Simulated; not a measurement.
# BiO8Be2Ag, PBE: a self-consistent calculation at fixed positions

Program: an electronic-structure code (development build), plane waves with its own PAW datasets. The cell is a known structure type with other elements put in, at an estimated volume, with no exact symmetry. It was generated, and needn't be a real material.

## Input

Lengths are in Å, energies in eV and positions fractional. Keys for the starting density, mixing and convergence are left out.

```yaml
crystal:
  lattice:
    - [-0.0850218, 5.00922458, -0.01044814]
    - [4.87109208, -0.0850218, 0.07206739]
    - [2.30899709, 2.47428456, -5.95125891]
  atoms:
    - { symbol: Bi, position: [0.50065, 0.474701, 0.022086] }
    - { symbol: O, position: [0.184425, 0.360802, 0.845781] }
    - { symbol: O, position: [0.654299, 0.046366, 0.138441] }
    - { symbol: O, position: [0.926958, 0.838037, 0.874597] }
    - { symbol: O, position: [0.187153, 0.799273, 0.166868] }
    - { symbol: Be, position: [0.011541, 0.014362, 0.001136] }
    - { symbol: O, position: [0.741372, 0.42604, 0.6454] }
    - { symbol: O, position: [0.59167, 0.394643, 0.335541] }
    - { symbol: O, position: [0.556803, 0.924819, 0.679493] }
    - { symbol: O, position: [0.084906, 0.221644, 0.315753] }
    - { symbol: Ag, position: [0.244096, 0.745011, 0.480882] }
    - { symbol: Be, position: [0.735109, 0.249103, 0.505039] }
kpoints:
  mp_grid: { grid: [4, 4, 3], shift: [0.5, 0.0, 0.0] }
magnetization:
  spin_polarized: true
scf:
  occupations: { method: cold, width: 0.072 }
hamiltonian:
  pseudopotentials: { kind: paw }
  xc: pbe
total_charge: -1
basis:
  ecutwfc: 420
```

## Result

- Free energy: -24691.4794 eV per cell, -2057.6233 eV per atom (its zero depends on the PAW datasets)
- Energy extrapolated to zero smearing: -24691.4799 eV per cell
- Valence electrons: 87
- k-points at the start of the run: 24
- Spin: collinear
- Total spin moment of the cell: about 6.3 μB

Electrons near each atom are the smooth valence density's integral over a sphere (radii in Å: Bi 1.40, O 0.95, Be 1.31, Ag 1.40). The spheres may overlap, only waves up to 11 Å⁻¹ are summed, and the values aren't ionic charges. The spin moments are the program's own, from other spheres that don't overlap.

| Atom | Electrons | Spin moment, μB |
|---|---|---|
| Bi 1 | 12.64 | 0.04 |
| O 2 | 5.48 | 0.54 |
| O 3 | 5.50 | 0.59 |
| O 4 | 5.53 | 0.52 |
| O 5 | 5.48 | 0.60 |
| Be 6 | 3.98 | -0.01 |
| O 7 | 5.54 | 0.56 |
| O 8 | 5.55 | 0.54 |
| O 9 | 5.43 | 0.74 |
| O 10 | 5.47 | 0.67 |
| Ag 11 | 17.77 | 0.34 |
| Be 12 | 4.85 | -0.01 |

Long-wave Fourier components of the smooth valence density, as its integral over the cell times exp(-iG·r), in electrons:

| h k l | d, Å | Re | Im |
|---|---|---|---|
| 0 0 1 | 5.980 | -2.07 | -4.62 |
| 1 0 1 | 4.624 | -10.0 | 11.3 |
| 1 0 0 | 4.613 | -8.46 | -10.2 |
| 0 1 0 | 4.554 | -7.27 | 8.22 |
| 0 1 1 | 4.464 | -4.98 | -10.8 |
| 1 -1 0 | 3.552 | -6.61 | -1.74 |
| 1 1 1 | 3.432 | -7.29 | -2.38 |
| 0 1 -1 | 3.129 | 1.28 | -6.62 |
| 1 0 2 | 3.124 | 4.15 | 1.32 |
| 1 0 -1 | 3.114 | 2.90 | 6.23 |
| 1 -1 1 | 3.085 | 19.6 | 4.12 |
| 0 1 2 | 3.042 | -4.47 | 7.94 |
| 1 -1 -1 | 3.023 | 24.0 | -0.55 |
| 1 1 0 | 3.000 | 21.2 | 4.17 |

This state isn't known to be the ground state.
